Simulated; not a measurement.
# HfH2, a composed functional: a self-consistent calculation at fixed positions

Program: an electronic-structure code (development build), plane waves with its own PAW datasets. The system is an isolated atom, molecule or cluster in a periodic box.

## Input

Lengths are in Å, energies in eV and positions fractional. Keys for the starting density, mixing and convergence are left out.

```yaml
crystal:
  lattice:
    - [15.504049, 0.0, 0.0]
    - [0.0, 15.504049, 0.0]
    - [0.0, 0.0, 15.504049]
  atoms:
    - { symbol: Hf, position: [0.5, 0.5, 0.5] }
    - { symbol: H, position: [0.5, 0.5, 0.631299901] }
    - { symbol: H, position: [0.5, 0.5, 0.368700099] }
kpoints:
  mp_grid: { grid: [1, 1, 1], shift: [0.0, 0.0, 0.0] }
magnetization:
  spin_polarized: false
scf:
  occupations: { method: fermi_dirac }
  lower_state_search: "off"
hamiltonian:
  pseudopotentials: { kind: paw }
  xc:
    exchange: { pbe: { weight: 1.0, kappa: 0.87, mu: 0.1839 } }
    correlation: lyp
basis:
  ecutwfc: 420
```

## Result

- Free energy: -15687.2274 eV per cell, -5229.0758 eV per atom (its zero depends on the PAW datasets)
- Energy extrapolated to zero smearing: -15687.1982 eV per cell
- Valence electrons: 28
- k-points at the start of the run: 1
- Spin: not polarised

Electrons near each atom are the smooth valence density's integral over a sphere (radii in Å: Hf 1.40, H 0.66). The spheres may overlap, only waves up to 11 Å⁻¹ are summed, and the values aren't ionic charges.

| Atom | Electrons |
|---|---|
| Hf 1 | 23.46 |
| H 2 | 0.64 |
| H 3 | 0.64 |

Long-wave Fourier components of the smooth valence density, as its integral over the cell times exp(-iG·r), in electrons:

| h k l | d, Å | Re | Im |
|---|---|---|---|
| 0 0 1 | 15.504 | -26.6 | 0.00 |
| 0 1 0 | 15.504 | -27.5 | 0.00 |
| 1 0 0 | 15.504 | -27.5 | 0.00 |
| 0 1 1 | 10.963 | 26.1 | 0.00 |
| 0 1 -1 | 10.963 | 26.1 | 0.00 |
| 1 0 1 | 10.963 | 26.1 | 0.00 |
| 1 0 -1 | 10.963 | 26.1 | 0.00 |
| 1 1 0 | 10.963 | 27.0 | 0.00 |
| 1 -1 0 | 10.963 | 27.0 | 0.00 |
| 1 1 1 | 8.951 | -25.7 | 0.00 |
| 1 1 -1 | 8.951 | -25.7 | 0.00 |
| 1 -1 1 | 8.951 | -25.7 | 0.00 |
| 1 -1 -1 | 8.951 | -25.7 | 0.00 |
| 0 0 2 | 7.752 | 23.4 | 0.00 |

This state isn't known to be the ground state.
